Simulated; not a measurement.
# CaPd2, a composed functional: a self-consistent calculation at fixed positions

Program: an electronic-structure code (development build), plane waves with its own PAW datasets. The cell is a known structure type with other elements put in, at an estimated volume. It was generated, and needn't be a real material.

## Input

Lengths are in Å, energies in eV and positions fractional. Keys for the starting density, mixing and convergence are left out.

```yaml
crystal:
  lattice:
    - [1.75366939, 3.03744233, 0.0]
    - [-1.75366939, 3.03744233, 0.0]
    - [0.0, 0.0, 5.44890202]
  atoms:
    - { symbol: Ca, position: [0.0, 0.0, 0.0] }
    - { symbol: Pd, position: [0.33333, 0.33334, 0.25] }
    - { symbol: Pd, position: [0.66667, 0.66666, 0.75] }
kpoints:
  mp_grid: { grid: [6, 6, 4], shift: [0.0, 0.0, 0.0] }
magnetization:
  spin_polarized: false
scf:
  occupations: { method: fermi_dirac }
  lower_state_search: "off"
hamiltonian:
  pseudopotentials: { kind: paw }
  xc:
    exchange: { pbe: { weight: 1.0, kappa: 0.76, mu: 0.1201 } }
    correlation: pbe
basis:
  ecutwfc: 420
```

## Result

- Free energy: -15576.6279 eV per cell, -5192.2093 eV per atom (its zero depends on the PAW datasets)
- Energy extrapolated to zero smearing: -15576.6061 eV per cell
- Valence electrons: 46
- k-points at the start of the run: 24
- Spin: not polarised

Electrons near each atom are the smooth valence density's integral over a sphere (radii in Å: Ca 1.40, Pd 1.40). The spheres may overlap, only waves up to 11 Å⁻¹ are summed, and the values aren't ionic charges.

| Atom | Electrons |
|---|---|
| Ca 1 | 9.44 |
| Pd 2 | 17.27 |
| Pd 3 | 17.27 |

Long-wave Fourier components of the smooth valence density, as its integral over the cell times exp(-iG·r), in electrons:

| h k l | d, Å | Re | Im |
|---|---|---|---|
| 0 0 1 | 5.449 | 8.14 | 0.00 |
| 0 1 0 | 3.037 | -6.06 | 0.00 |
| 1 0 0 | 3.037 | -6.06 | 0.00 |
| 1 1 0 | 3.037 | -6.06 | 0.00 |
| 0 0 2 | 2.724 | -16.3 | 0.00 |
| 0 1 1 | 2.653 | -13.2 | 0.00 |
| 0 1 -1 | 2.653 | 23.1 | 0.00 |
| 1 0 1 | 2.653 | -13.2 | 0.00 |
| 1 0 -1 | 2.653 | 23.1 | 0.00 |
| 1 1 1 | 2.653 | 23.1 | 0.00 |
| 1 1 -1 | 2.653 | -13.2 | 0.00 |
| 0 1 2 | 2.028 | 11.2 | 0.00 |
| 0 1 -2 | 2.028 | 11.4 | 0.00 |
| 1 0 2 | 2.028 | 11.2 | 0.00 |

This state isn't known to be the ground state.
